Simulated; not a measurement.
# SCH4, r2SCAN: a self-consistent calculation at fixed positions

Program: an electronic-structure code (development build), plane waves with its own PAW datasets. The system is an isolated atom, molecule or cluster in a periodic box.

## Input

Lengths are in Å, energies in eV and positions fractional. Keys for the starting density, mixing and convergence are left out.

```yaml
crystal:
  lattice:
    - [11.384905, 0.0, 0.0]
    - [0.0, 11.644857, 0.0]
    - [0.0, 0.0, 12.427139]
  atoms:
    - { symbol: S, position: [0.567674734, 0.527769541, 0.588970735], spin: 0.5 }
    - { symbol: C, position: [0.507778672, 0.518132397, 0.454037984], spin: 0.5 }
    - { symbol: H, position: [0.579461791, 0.408058335, 0.607273745] }
    - { symbol: H, position: [0.572538174, 0.475647514, 0.392726255] }
    - { symbol: H, position: [0.509506159, 0.591941665, 0.417598051] }
    - { symbol: H, position: [0.420538209, 0.468831306, 0.451459937] }
kpoints:
  mp_grid: { grid: [1, 1, 1], shift: [0.0, 0.0, 0.0] }
magnetization:
  spin_polarized: true
scf:
  occupations: { method: gaussian, width: 0.1958 }
hamiltonian:
  pseudopotentials: { kind: paw }
  xc: r2scan
basis:
  ecutwfc: 500
total_charge: 1
```

## Result

- Free energy: -1213.9197 eV per cell, -202.3199 eV per atom (its zero depends on the PAW datasets)
- Energy extrapolated to zero smearing: -1213.9197 eV per cell
- Valence electrons: 13
- k-points at the start of the run: 1
- Spin: collinear
- Total spin moment of the cell: about 1.0 μB

Electrons near each atom are the smooth valence density's integral over a sphere (radii in Å: S 1.32, C 1.06, H 0.66). The spheres may overlap, only waves up to 11 Å⁻¹ are summed, and the values aren't ionic charges. The spin moments are the program's own, from other spheres that don't overlap.

| Atom | Electrons | Spin moment, μB |
|---|---|---|
| S 1 | 5.27 | 0.16 |
| C 2 | 4.48 | 0.00 |
| H 3 | 0.67 | -0.01 |
| H 4 | 0.75 | 0.03 |
| H 5 | 1.03 | 0.00 |
| H 6 | 0.77 | 0.03 |

Long-wave Fourier components of the smooth valence density, as its integral over the cell times exp(-iG·r), in electrons:

| h k l | d, Å | Re | Im |
|---|---|---|---|
| 0 0 1 | 12.427 | -11.1 | 0.98 |
| 0 1 0 | 11.645 | -12.1 | 1.10 |
| 1 0 0 | 11.385 | -11.7 | 2.75 |
| 0 1 1 | 8.497 | 10.4 | -1.82 |
| 0 1 -1 | 8.497 | 10.3 | -0.10 |
| 1 0 1 | 8.395 | 8.90 | -2.85 |
| 1 0 -1 | 8.395 | 11.2 | -1.50 |
| 1 1 0 | 8.141 | 10.7 | -3.57 |
| 1 -1 0 | 8.141 | 11.1 | -1.50 |
| 1 1 1 | 6.810 | -8.17 | 3.43 |
| 1 1 -1 | 6.810 | -10.2 | 2.39 |
| 1 -1 1 | 6.810 | -8.48 | 1.75 |
| 1 -1 -1 | 6.810 | -10.6 | 0.45 |
| 0 0 2 | 6.214 | 6.47 | -0.98 |

This state isn't known to be the ground state.
